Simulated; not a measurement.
# PbF3Cs, PBEsol with spin-orbit coupling: a self-consistent calculation at fixed positions

Program: an electronic-structure code (development build), plane waves with its own PAW datasets. The cell matches entry 1542035 of the Crystallography Open Database, at 0.986 times its volume per atom.

## Input

Lengths are in Å, energies in eV and positions fractional. Keys for the starting density, mixing and convergence are left out.

```yaml
crystal:
  lattice:
    - [4.77692273, 0.0, 0.0]
    - [0.0, 4.77692273, 0.0]
    - [0.0, 0.0, 4.77692273]
  atoms:
    - { symbol: Pb, position: [0.0, 0.0, 0.0] }
    - { symbol: F, position: [0.5, 0.0, 0.0] }
    - { symbol: F, position: [0.0, 0.5, 0.0] }
    - { symbol: F, position: [0.0, 0.0, 0.5] }
    - { symbol: Cs, position: [0.5, 0.5, 0.5] }
kpoints:
  mp_grid: { grid: [4, 4, 4], shift: [0.5, 0.5, 0.5] }
magnetization:
  noncollinear: true
  spin_orbit: true
scf:
  occupations: { method: fermi_dirac }
hamiltonian:
  pseudopotentials: { kind: paw_fr }
  xc: pbesol
basis:
  ecutwfc: 420
```

## Result

- Free energy: -19787.7268 eV per cell, -3957.5454 eV per atom (its zero depends on the PAW datasets)
- Energy extrapolated to zero smearing: -19787.7268 eV per cell
- Valence electrons: 44
- k-points at the start of the run: 4
- Spin: spinor wavefunctions, with every site's spin moment under 0.01 μB

Electrons near each atom are the smooth valence density's integral over a sphere (radii in Å: Pb 1.40, F 0.96, Cs 1.40). The spheres may overlap, only waves up to 11 Å⁻¹ are summed, and the values aren't ionic charges.

| Atom | Electrons |
|---|---|
| Pb 1 | 11.89 |
| F 2 | 6.66 |
| F 3 | 6.66 |
| F 4 | 6.66 |
| Cs 5 | 6.67 |

Long-wave Fourier components of the smooth valence density, as its integral over the cell times exp(-iG·r), in electrons:

| h k l | d, Å | Re | Im |
|---|---|---|---|
| 0 0 1 | 4.777 | 11.4 | 0.00 |
| 0 1 0 | 4.777 | 11.4 | 0.00 |
| 1 0 0 | 4.777 | 11.4 | 0.00 |
| 0 1 1 | 3.378 | 6.18 | 0.00 |
| 0 1 -1 | 3.378 | 6.18 | 0.00 |
| 1 0 1 | 3.378 | 6.18 | 0.00 |
| 1 0 -1 | 3.378 | 6.18 | 0.00 |
| 1 1 0 | 3.378 | 6.18 | 0.00 |
| 1 -1 0 | 3.378 | 6.18 | 0.00 |
| 1 1 1 | 2.758 | -11.4 | 0.00 |
| 1 1 -1 | 2.758 | -11.4 | 0.00 |
| 1 -1 1 | 2.758 | -11.4 | 0.00 |
| 1 -1 -1 | 2.758 | -11.4 | 0.00 |
| 0 0 2 | 2.389 | 21.5 | 0.00 |

This state isn't known to be the ground state.
